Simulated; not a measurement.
# Se8Ni4Sm4, PBE: a self-consistent calculation at fixed positions

Program: an electronic-structure code (development build), plane waves with its own PAW datasets. The cell is a known structure type with other elements put in, then strained and with its atoms displaced. It was generated, and needn't be a real material.

## Input

Lengths are in Å, energies in eV and positions fractional. Keys for the starting density, mixing and convergence are left out.

```yaml
crystal:
  lattice:
    - [6.495271, 0.145851, 0.06741]
    - [0.16154, 7.498564, 0.08632]
    - [-0.782653, 0.062889, 6.952971]
  atoms:
    - { symbol: Se, position: [0.086058, 0.399085, 0.304243] }
    - { symbol: Se, position: [0.909539, 0.894868, 0.209626] }
    - { symbol: Se, position: [0.921375, 0.626829, 0.723528] }
    - { symbol: Se, position: [0.068217, 0.091299, 0.761465] }
    - { symbol: Ni, position: [0.066213, 0.67195, 0.043402] }
    - { symbol: Ni, position: [0.922464, 0.193772, 0.45057] }
    - { symbol: Ni, position: [0.931225, 0.337586, 0.931876] }
    - { symbol: Ni, position: [0.095692, 0.844638, 0.542773] }
    - { symbol: Sm, position: [0.324152, 0.043139, 0.193187] }
    - { symbol: Sm, position: [0.703377, 0.543419, 0.312378] }
    - { symbol: Sm, position: [0.691746, 0.938366, 0.799443] }
    - { symbol: Sm, position: [0.287852, 0.441874, 0.695241] }
    - { symbol: Se, position: [0.558778, 0.271707, 0.990252] }
    - { symbol: Se, position: [0.421592, 0.765953, 0.499689] }
    - { symbol: Se, position: [0.455273, 0.70666, 0.003128] }
    - { symbol: Se, position: [0.560388, 0.22069, 0.485886] }
kpoints:
  mp_grid: { grid: [3, 3, 3], shift: [0.0, 0.0, 0.0] }
magnetization:
  spin_polarized: false
scf:
  occupations: { method: fermi_dirac }
  lower_state_search: "off"
hamiltonian:
  pseudopotentials: { kind: paw }
  xc: pbe
basis:
  ecutwfc: 420
```

## Result

- Free energy: -100089.0403 eV per cell, -6255.5650 eV per atom (its zero depends on the PAW datasets)
- Energy extrapolated to zero smearing: -100087.4864 eV per cell
- Valence electrons: 264
- k-points at the start of the run: 14
- Spin: not polarised

Electrons near each atom are the smooth valence density's integral over a sphere (radii in Å: Se 1.40, Ni 1.38, Sm 1.40). The spheres may overlap, only waves up to 11 Å⁻¹ are summed, and the values aren't ionic charges.

| Atom | Electrons |
|---|---|
| Se 1 | 15.23 |
| Se 2 | 15.09 |
| Se 3 | 15.23 |
| Se 4 | 15.19 |
| Ni 5 | 17.55 |
| Ni 6 | 17.73 |
| Ni 7 | 17.38 |
| Ni 8 | 17.72 |
| Sm 9 | 13.67 |
| Sm 10 | 13.77 |
| Sm 11 | 13.74 |
| Sm 12 | 13.74 |
| Se 13 | 15.13 |
| Se 14 | 15.24 |
| Se 15 | 15.11 |
| Se 16 | 15.17 |

Long-wave Fourier components of the smooth valence density, as its integral over the cell times exp(-iG·r), in electrons:

| h k l | d, Å | Re | Im |
|---|---|---|---|
| 0 1 0 | 7.492 | -1.59 | 1.59 |
| 0 0 1 | 6.959 | -4.19 | 2.59 |
| 1 0 0 | 6.457 | 38.0 | -0.10 |
| 0 1 1 | 5.157 | -14.3 | 6.21 |
| 0 1 -1 | 5.042 | -12.7 | 4.54 |
| 1 1 0 | 5.007 | 12.9 | 0.32 |
| 1 0 -1 | 4.995 | -4.05 | 0.48 |
| 1 -1 0 | 4.783 | -17.1 | -0.78 |
| 1 0 1 | 4.509 | -2.13 | 11.2 |
| 1 1 -1 | 4.194 | -5.85 | 6.27 |
| 1 -1 -1 | 4.119 | 6.16 | -5.65 |
| 1 1 1 | 3.946 | -30.1 | 7.69 |
| 1 -1 1 | 3.786 | -22.4 | 0.53 |
| 0 2 0 | 3.746 | -33.6 | 3.67 |

This state isn't known to be the ground state.
